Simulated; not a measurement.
# CdSi, a composed functional: a self-consistent calculation at fixed positions

Program: an electronic-structure code (development build), plane waves with its own PAW datasets. The system is an isolated atom, molecule or cluster in a periodic box.

## Input

Lengths are in Å, energies in eV and positions fractional. Keys for the starting density, mixing and convergence are left out.

```yaml
crystal:
  lattice:
    - [10.676852, 0.0, 0.0]
    - [0.0, 13.286029, 0.0]
    - [0.0, 0.0, 9.515444]
  atoms:
    - { symbol: Cd, position: [0.346839, 0.942081, 0.443649] }
    - { symbol: Si, position: [0.373322, 0.742024, 0.515686] }
kpoints:
  mp_grid: { grid: [1, 1, 1], shift: [0.0, 0.0, 0.0] }
magnetization:
  spin_polarized: false
scf:
  occupations: { method: fermi_dirac, width: 0.0245 }
  lower_state_search: "off"
hamiltonian:
  pseudopotentials: { kind: paw }
  xc: { exchange: rpbe, correlation: none }
basis:
  ecutwfc: 420
```

## Result

- Free energy: -8814.4273 eV per cell, -4407.2137 eV per atom (its zero depends on the PAW datasets)
- Energy extrapolated to zero smearing: -8814.3924 eV per cell
- Valence electrons: 24
- k-points at the start of the run: 1
- Spin: not polarised

Electrons near each atom are the smooth valence density's integral over a sphere (radii in Å: Cd 1.40, Si 1.40). The spheres may overlap, only waves up to 11 Å⁻¹ are summed, and the values aren't ionic charges.

| Atom | Electrons |
|---|---|
| Cd 1 | 18.55 |
| Si 2 | 2.60 |

Long-wave Fourier components of the smooth valence density, as its integral over the cell times exp(-iG·r), in electrons:

| h k l | d, Å | Re | Im |
|---|---|---|---|
| 0 1 0 | 13.286 | 17.9 | 10.8 |
| 1 0 0 | 10.677 | -13.5 | -18.3 |
| 0 0 1 | 9.515 | -21.3 | -6.21 |
| 1 1 0 | 8.322 | -1.99 | -20.4 |
| 1 -1 0 | 8.322 | -17.8 | -8.01 |
| 0 1 1 | 7.736 | -14.1 | -15.4 |
| 0 1 -1 | 7.736 | -18.1 | -3.52 |
| 1 0 1 | 7.104 | 6.98 | 19.7 |
| 1 0 -1 | 7.104 | 16.9 | 12.9 |
| 0 2 0 | 6.643 | 10.4 | 11.8 |
| 1 1 1 | 6.264 | -3.90 | 19.9 |
| 1 1 -1 | 6.264 | 7.71 | 16.5 |
| 1 -1 1 | 6.264 | 12.2 | 12.2 |
| 1 -1 -1 | 6.264 | 19.5 | 2.41 |

This state isn't known to be the ground state.
